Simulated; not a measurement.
# O8Cr2Cu2, r2SCAN: a self-consistent calculation at fixed positions

Program: an electronic-structure code (development build), plane waves with its own PAW datasets. The cell is a slab in vacuum. It was generated, and needn't be a real material.

## Input

Lengths are in Å, energies in eV and positions fractional. Keys for the starting density, mixing and convergence are left out.

```yaml
crystal:
  lattice:
    - [4.47452, 0.0, 0.0]
    - [0.008714, -5.42542, 0.0]
    - [0.0, 0.0, 21.67651712]
  atoms:
    - { symbol: O, position: [0.228618, 0.455062, 0.55222345] }
    - { symbol: O, position: [0.794575, 0.092365, 0.50126499] }
    - { symbol: Cr, position: [0.505636, 0.655122, 0.57984605] }
    - { symbol: Cr, position: [0.51231, 0.910189, 0.46479855] }
    - { symbol: O, position: [0.727339, 0.36127, 0.60787058] }
    - { symbol: O, position: [0.317554, 0.947892, 0.54109174] }
    - { symbol: O, position: [0.304366, 0.197127, 0.43880594] }
    - { symbol: O, position: [0.718672, 0.617724, 0.50721717] }
    - { symbol: O, position: [0.758195, 0.419193, 0.39212942] }
    - { symbol: O, position: [0.266097, 0.683829, 0.43137158] }
    - { symbol: Cu, position: [0.996363, 0.404285, 0.46641772] }
    - { symbol: Cu, position: [0.023647, 0.166898, 0.57498794] }
kpoints:
  mp_grid: { grid: [4, 4, 1], shift: [0.5, 0.5, 0.0] }
magnetization:
  spin_polarized: false
scf:
  occupations: { method: methfessel_paxton, width: 0.2222 }
  lower_state_search: "off"
hamiltonian:
  pseudopotentials: { kind: paw }
  xc: r2scan
efield:
  axis: 3
  dipole_correction: true
basis:
  ecutwfc: 500
```

## Result

- Free energy: -24559.8774 eV per cell, -2046.6565 eV per atom (its zero depends on the PAW datasets)
- Energy extrapolated to zero smearing: -24559.8752 eV per cell
- Valence electrons: 114
- k-points at the start of the run: 8
- Spin: not polarised

Electrons near each atom are the smooth valence density's integral over a sphere (radii in Å: O 0.95, Cr 1.40, Cu 1.40). The spheres may overlap, only waves up to 11 Å⁻¹ are summed, and the values aren't ionic charges.

| Atom | Electrons |
|---|---|
| O 1 | 5.65 |
| O 2 | 5.66 |
| Cr 3 | 14.11 |
| Cr 4 | 14.52 |
| O 5 | 5.55 |
| O 6 | 5.68 |
| O 7 | 5.50 |
| O 8 | 5.64 |
| O 9 | 5.26 |
| O 10 | 5.50 |
| Cu 11 | 19.15 |
| Cu 12 | 19.30 |

Long-wave Fourier components of the smooth valence density, as its integral over the cell times exp(-iG·r), in electrons:

| h k l | d, Å | Re | Im |
|---|---|---|---|
| 0 0 1 | 21.677 | -105 | 7.16 |
| 0 0 2 | 10.838 | 79.0 | -11.4 |
| 0 0 3 | 7.226 | -45.5 | 11.0 |
| 0 1 0 | 5.425 | -10.7 | -14.8 |
| 0 0 4 | 5.419 | 13.2 | -5.68 |
| 0 1 1 | 5.263 | 11.2 | 14.6 |
| 0 1 -1 | 5.263 | 6.01 | 10.8 |
| 0 1 2 | 4.851 | -7.50 | -10.8 |
| 0 1 -2 | 4.851 | 0.81 | -3.93 |
| 1 0 0 | 4.474 | 6.63 | -0.32 |
| 1 0 1 | 4.382 | -6.81 | 2.10 |
| 1 0 -1 | 4.382 | -6.08 | 0.30 |
| 0 1 3 | 4.338 | 1.67 | 5.31 |
| 0 1 -3 | 4.338 | -6.63 | -3.52 |

This state isn't known to be the ground state.
